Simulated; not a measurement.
# SrEuAu2As2, PBE: a self-consistent calculation at fixed positions

Program: an electronic-structure code (development build), plane waves with its own PAW datasets. The cell is a crystal's, with a point defect. It was generated, and needn't be a real material.

## Input

Lengths are in Å, energies in eV and positions fractional. Keys for the starting density, mixing and convergence are left out.

```yaml
crystal:
  lattice:
    - [3.821443, -0.009294, -0.025429]
    - [-1.91877, 3.276135, -0.017965]
    - [-0.079449, -0.11068, 11.735206]
  atoms:
    - { symbol: Sr, position: [0.224261, 0.66254, 0.983378] }
    - { symbol: Eu, position: [0.724881, 0.363246, 0.505937] }
    - { symbol: Au, position: [0.041012, 0.0653, 0.28894] }
    - { symbol: Au, position: [0.046406, 0.031727, 0.792446] }
    - { symbol: As, position: [0.408832, 0.647988, 0.679939] }
    - { symbol: As, position: [0.660381, 0.313988, 0.184341] }
kpoints:
  mp_grid: { grid: [6, 6, 2], shift: [0.5, 0.0, 0.5] }
magnetization:
  spin_polarized: false
scf:
  occupations: { method: fermi_dirac }
  lower_state_search: "off"
hamiltonian:
  pseudopotentials: { kind: paw }
  xc: pbe
basis:
  ecutwfc: 420
```

## Result

- Free energy: -48316.5767 eV per cell, -8052.7628 eV per atom (its zero depends on the PAW datasets)
- Energy extrapolated to zero smearing: -48316.1263 eV per cell
- Valence electrons: 95
- k-points at the start of the run: 36
- Spin: not polarised

Electrons near each atom are the smooth valence density's integral over a sphere (radii in Å: Sr 1.40, Eu 1.40, Au 1.40, As 1.40). The spheres may overlap, only waves up to 11 Å⁻¹ are summed, and the values aren't ionic charges.

| Atom | Electrons |
|---|---|
| Sr 1 | 8.12 |
| Eu 2 | 14.74 |
| Au 3 | 17.95 |
| Au 4 | 17.99 |
| As 5 | 14.25 |
| As 6 | 14.21 |

Long-wave Fourier components of the smooth valence density, as its integral over the cell times exp(-iG·r), in electrons:

| h k l | d, Å | Re | Im |
|---|---|---|---|
| 0 0 1 | 11.733 | -6.86 | 1.32 |
| 0 0 2 | 5.866 | -24.7 | -3.19 |
| 0 0 3 | 3.911 | -6.39 | 4.84 |
| 1 -1 0 | 3.307 | 8.31 | -3.36 |
| 1 0 0 | 3.292 | 8.89 | 1.53 |
| 0 1 0 | 3.271 | 3.93 | -12.3 |
| 1 0 -1 | 3.187 | -9.52 | -6.09 |
| 1 -1 -1 | 3.185 | 13.8 | -4.48 |
| 1 -1 1 | 3.181 | -14.7 | 6.30 |
| 0 1 -1 | 3.166 | 24.3 | 6.63 |
| 1 0 1 | 3.153 | 17.7 | -11.9 |
| 0 1 1 | 3.136 | -13.2 | 3.14 |
| 0 0 4 | 2.933 | 22.3 | 0.27 |
| 1 0 -2 | 2.897 | -17.6 | -13.2 |

This state isn't known to be the ground state.
